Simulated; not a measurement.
# SnTl2As2S6, PBE: a self-consistent calculation at fixed positions

Program: an electronic-structure code (development build), plane waves with its own PAW datasets. The cell is a slab in vacuum. It was generated, and needn't be a real material.

## Input

Lengths are in Å, energies in eV and positions fractional. Keys for the starting density, mixing and convergence are left out.

```yaml
crystal:
  lattice:
    - [6.65904, 0.0, 0.0]
    - [-3.523333, -5.872475, 0.0]
    - [0.0, 0.0, 15.50478]
  atoms:
    - { symbol: Sn, position: [0.98154, 0.981412, 0.144773] }
    - { symbol: Tl, position: [0.620955, 0.284762, 0.322616] }
    - { symbol: Tl, position: [0.261721, 0.599013, 0.430068] }
    - { symbol: As, position: [0.638367, 0.304774, 0.111754] }
    - { symbol: As, position: [0.30502, 0.643756, 0.178389] }
    - { symbol: S, position: [0.325867, 0.198981, 0.033702] }
    - { symbol: S, position: [0.8685, 0.658026, 0.03618] }
    - { symbol: S, position: [0.790219, 0.123331, 0.031705] }
    - { symbol: S, position: [0.62517, 0.751647, 0.246672] }
    - { symbol: S, position: [0.088521, 0.295136, 0.250775] }
    - { symbol: S, position: [0.167689, 0.832683, 0.255322] }
kpoints:
  mp_grid: { grid: [3, 3, 1], shift: [0.0, 0.0, 0.0] }
magnetization:
  spin_polarized: false
scf:
  occupations: { method: fermi_dirac }
  lower_state_search: "off"
hamiltonian:
  pseudopotentials: { kind: paw }
  xc: pbe
basis:
  ecutwfc: 420
```

## Result

- Free energy: -44038.2901 eV per cell, -4003.4809 eV per atom (its zero depends on the PAW datasets)
- Energy extrapolated to zero smearing: -44038.2423 eV per cell
- Valence electrons: 106
- k-points at the start of the run: 5
- Spin: not polarised

Electrons near each atom are the smooth valence density's integral over a sphere (radii in Å: Sn 1.40, Tl 1.40, As 1.40, S 1.32). The spheres may overlap, only waves up to 11 Å⁻¹ are summed, and the values aren't ionic charges.

| Atom | Electrons |
|---|---|
| Sn 1 | 12.21 |
| Tl 2 | 11.11 |
| Tl 3 | 11.09 |
| As 4 | 14.10 |
| As 5 | 14.16 |
| S 6 | 5.29 |
| S 7 | 5.17 |
| S 8 | 5.20 |
| S 9 | 5.42 |
| S 10 | 5.31 |
| S 11 | 5.32 |

Long-wave Fourier components of the smooth valence density, as its integral over the cell times exp(-iG·r), in electrons:

| h k l | d, Å | Re | Im |
|---|---|---|---|
| 0 0 1 | 15.505 | 26.4 | -71.3 |
| 0 0 2 | 7.752 | -10.7 | -24.9 |
| 1 -1 0 | 5.874 | -8.54 | -0.28 |
| 0 1 0 | 5.872 | -8.51 | -4.38 |
| 1 0 0 | 5.710 | -4.51 | -3.57 |
| 1 -1 1 | 5.493 | 9.76 | -5.54 |
| 1 -1 -1 | 5.493 | 7.16 | -17.1 |
| 0 1 1 | 5.492 | 10.2 | -3.52 |
| 0 1 -1 | 5.492 | 11.5 | -13.9 |
| 1 0 1 | 5.358 | 0.71 | 17.0 |
| 1 0 -1 | 5.358 | 8.46 | 9.08 |
| 0 0 3 | 5.168 | -10.2 | -14.8 |
| 1 -1 2 | 4.682 | -3.51 | -12.6 |
| 1 -1 -2 | 4.682 | 3.32 | 3.67 |

This state isn't known to be the ground state.
